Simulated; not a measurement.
# F4Bi3, PBE: a self-consistent calculation at fixed positions

Program: an electronic-structure code (development build), plane waves with its own PAW datasets. The cell is a crystal's, with a point defect. It was generated, and needn't be a real material.

## Input

Lengths are in Å, energies in eV and positions fractional. Keys for the starting density, mixing and convergence are left out.

```yaml
crystal:
  lattice:
    - [5.336076, -0.012862, 0.014228]
    - [-0.015128, 6.278912, -0.012594]
    - [0.014247, -0.010722, 5.323497]
  atoms:
    - { symbol: F, position: [0.22361, 0.841718, 0.641133] }
    - { symbol: F, position: [0.739015, 0.851658, 0.330367] }
    - { symbol: Bi, position: [0.780691, 0.476665, 0.274809] }
    - { symbol: Bi, position: [0.245705, 0.992206, 0.226018] }
    - { symbol: Bi, position: [0.703204, 0.951507, 0.790749] }
    - { symbol: F, position: [0.250964, 0.583363, 0.185216] }
    - { symbol: F, position: [0.760408, 0.515924, 0.75468] }
kpoints:
  mp_grid: { grid: [4, 3, 4], shift: [0.5, 0.0, 0.5] }
magnetization:
  spin_polarized: false
scf:
  occupations: { method: fermi_dirac, width: 0.0415 }
  lower_state_search: "off"
hamiltonian:
  pseudopotentials: { kind: paw }
  xc: pbe
total_charge: 1
basis:
  ecutwfc: 420
```

## Result

- Free energy: -40425.6192 eV per cell, -5775.0885 eV per atom (its zero depends on the PAW datasets)
- Energy extrapolated to zero smearing: -40425.6090 eV per cell
- Valence electrons: 72
- k-points at the start of the run: 24
- Spin: not polarised

Electrons near each atom are the smooth valence density's integral over a sphere (radii in Å: F 0.96, Bi 1.40). The spheres may overlap, only waves up to 11 Å⁻¹ are summed, and the values aren't ionic charges.

| Atom | Electrons |
|---|---|
| F 1 | 6.57 |
| F 2 | 6.62 |
| Bi 3 | 12.28 |
| Bi 4 | 12.43 |
| Bi 5 | 12.39 |
| F 6 | 6.56 |
| F 7 | 6.56 |

Long-wave Fourier components of the smooth valence density, as its integral over the cell times exp(-iG·r), in electrons:

| h k l | d, Å | Re | Im |
|---|---|---|---|
| 0 1 0 | 6.279 | 7.14 | 17.5 |
| 1 0 0 | 5.336 | 0.17 | 10.8 |
| 0 0 1 | 5.323 | -1.53 | -11.7 |
| 1 -1 0 | 4.076 | -6.24 | -10.3 |
| 0 1 -1 | 4.069 | 0.72 | -10.4 |
| 1 1 0 | 4.056 | -2.68 | -11.5 |
| 0 1 1 | 4.053 | -2.08 | 3.75 |
| 1 0 1 | 3.779 | -12.1 | -5.06 |
| 1 0 -1 | 3.759 | 9.19 | 1.22 |
| 1 -1 1 | 3.247 | -7.98 | 3.29 |
| 1 1 1 | 3.229 | -9.66 | 3.36 |
| 1 -1 -1 | 3.226 | 7.52 | 5.75 |
| 1 1 -1 | 3.224 | 7.72 | 3.65 |
| 0 2 0 | 3.139 | 27.2 | 12.2 |

This state isn't known to be the ground state.
